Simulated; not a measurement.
# Pd4Sr2, r2SCAN: a self-consistent calculation at fixed positions

Program: an electronic-structure code (development build), plane waves with its own PAW datasets. The cell matches entry 1523821 of the Crystallography Open Database, at 1.000 times its volume per atom.

## Input

Lengths are in Å, energies in eV and positions fractional. Keys for the starting density, mixing and convergence are left out.

```yaml
crystal:
  lattice:
    - [0.0, 3.89959012, 3.89959012]
    - [3.89959012, 0.0, 3.89959012]
    - [3.89959012, 3.89959012, 0.0]
  atoms:
    - { symbol: Pd, position: [0.625, 0.625, 0.625] }
    - { symbol: Pd, position: [0.125, 0.625, 0.625] }
    - { symbol: Pd, position: [0.625, 0.625, 0.125] }
    - { symbol: Pd, position: [0.625, 0.125, 0.625] }
    - { symbol: Sr, position: [0.0, 0.0, 0.0] }
    - { symbol: Sr, position: [0.25, 0.25, 0.25] }
kpoints:
  mp_grid: { grid: [4, 4, 4], shift: [0.0, 0.0, 0.0] }
magnetization:
  spin_polarized: false
scf:
  occupations: { method: fermi_dirac }
  lower_state_search: "off"
hamiltonian:
  pseudopotentials: { kind: paw }
  xc: r2scan
basis:
  ecutwfc: 500
```

## Result

- Free energy: -35057.2131 eV per cell, -5842.8689 eV per atom (its zero depends on the PAW datasets)
- Energy extrapolated to zero smearing: -35057.1722 eV per cell
- Valence electrons: 92
- k-points at the start of the run: 8
- Spin: not polarised

Electrons near each atom are the smooth valence density's integral over a sphere (radii in Å: Pd 1.40, Sr 1.40). The spheres may overlap, only waves up to 11 Å⁻¹ are summed, and the values aren't ionic charges.

| Atom | Electrons |
|---|---|
| Pd 1 | 17.38 |
| Pd 2 | 17.38 |
| Pd 3 | 17.38 |
| Pd 4 | 17.38 |
| Sr 5 | 8.13 |
| Sr 6 | 8.13 |

Long-wave Fourier components of the smooth valence density, as its integral over the cell times exp(-iG·r), in electrons:

| h k l | d, Å | Re | Im |
|---|---|---|---|
| 0 0 1 | 4.503 | -14.2 | 14.2 |
| 0 1 0 | 4.503 | -14.2 | 14.2 |
| 1 0 0 | 4.503 | -14.2 | 14.2 |
| 1 1 1 | 4.503 | -14.2 | -14.2 |
| 0 1 -1 | 2.757 | 8.20 | 0.00 |
| 1 0 -1 | 2.757 | 8.20 | 0.00 |
| 1 1 2 | 2.757 | 8.20 | 0.00 |
| 1 2 1 | 2.757 | 8.20 | 0.00 |
| 1 -1 0 | 2.757 | 8.20 | 0.00 |
| 2 1 1 | 2.757 | 8.20 | 0.00 |
| 0 1 2 | 2.352 | 16.3 | 16.3 |
| 0 2 1 | 2.352 | 16.3 | 16.3 |
| 1 0 2 | 2.352 | 16.3 | 16.3 |
| 1 1 -1 | 2.352 | 16.3 | -16.3 |

This state isn't known to be the ground state.
